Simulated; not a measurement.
# K2PtCl4, PBE with spin-orbit coupling: a self-consistent calculation at fixed positions

Program: an electronic-structure code (development build), plane waves with its own PAW datasets. The cell is strained, with displaced atoms. It was generated, and needn't be a real material.

## Input

Lengths are in Å, energies in eV and positions fractional. Keys for the starting density, mixing and convergence are left out.

```yaml
crystal:
  lattice:
    - [7.066478, 0.122742, 0.020641]
    - [0.122742, 6.797793, 0.067515]
    - [0.012196, 0.039891, 3.984707]
  atoms:
    - { symbol: K, position: [0.996353, 0.488557, 0.440062] }
    - { symbol: K, position: [0.487754, 0.998891, 0.632618] }
    - { symbol: Pt, position: [0.017774, 0.061106, 0.986631] }
    - { symbol: Cl, position: [0.230938, 0.211584, 0.957717] }
    - { symbol: Cl, position: [0.73408, 0.236928, 0.921986] }
    - { symbol: Cl, position: [0.788515, 0.775747, 0.952238] }
    - { symbol: Cl, position: [0.247731, 0.806938, 0.969846] }
kpoints:
  mp_grid: { grid: [3, 3, 5], shift: [0.0, 0.5, 0.5] }
magnetization:
  noncollinear: true
  spin_orbit: true
scf:
  occupations: { method: fermi_dirac }
hamiltonian:
  pseudopotentials: { kind: paw_fr }
  xc: pbe
total_charge: -1
basis:
  ecutwfc: 420
```

## Result

- Free energy: -19949.9830 eV per cell, -2849.9976 eV per atom (its zero depends on the PAW datasets)
- Energy extrapolated to zero smearing: -19949.9416 eV per cell
- Valence electrons: 65
- k-points at the start of the run: 23
- Spin: spinor wavefunctions, with every site's spin moment under 0.01 μB

Electrons near each atom are the smooth valence density's integral over a sphere (radii in Å: K 1.40, Pt 1.40, Cl 1.28). The spheres may overlap, only waves up to 11 Å⁻¹ are summed, and the values aren't ionic charges.

| Atom | Electrons |
|---|---|
| K 1 | 7.85 |
| K 2 | 8.05 |
| Pt 3 | 17.83 |
| Cl 4 | 7.25 |
| Cl 5 | 6.38 |
| Cl 6 | 6.29 |
| Cl 7 | 6.40 |

Long-wave Fourier components of the smooth valence density, as its integral over the cell times exp(-iG·r), in electrons:

| h k l | d, Å | Re | Im |
|---|---|---|---|
| 1 0 0 | 7.063 | 17.9 | -2.38 |
| 0 1 0 | 6.794 | 20.2 | -6.82 |
| 1 1 0 | 4.985 | -0.43 | -8.94 |
| 1 -1 0 | 4.812 | 0.77 | 0.63 |
| 0 0 1 | 3.984 | 21.5 | 9.32 |
| 2 0 0 | 3.531 | 6.92 | -1.59 |
| 1 0 1 | 3.478 | 10.8 | -6.85 |
| 0 1 1 | 3.467 | 17.2 | 4.19 |
| 1 0 -1 | 3.462 | 12.4 | 3.29 |
| 0 1 -1 | 3.407 | 14.4 | -12.0 |
| 0 2 0 | 3.397 | 4.85 | -6.09 |
| 2 1 0 | 3.180 | 3.07 | -6.01 |
| 1 1 1 | 3.140 | 18.6 | -5.82 |
| 1 2 0 | 3.104 | 6.33 | -9.16 |

This state isn't known to be the ground state.
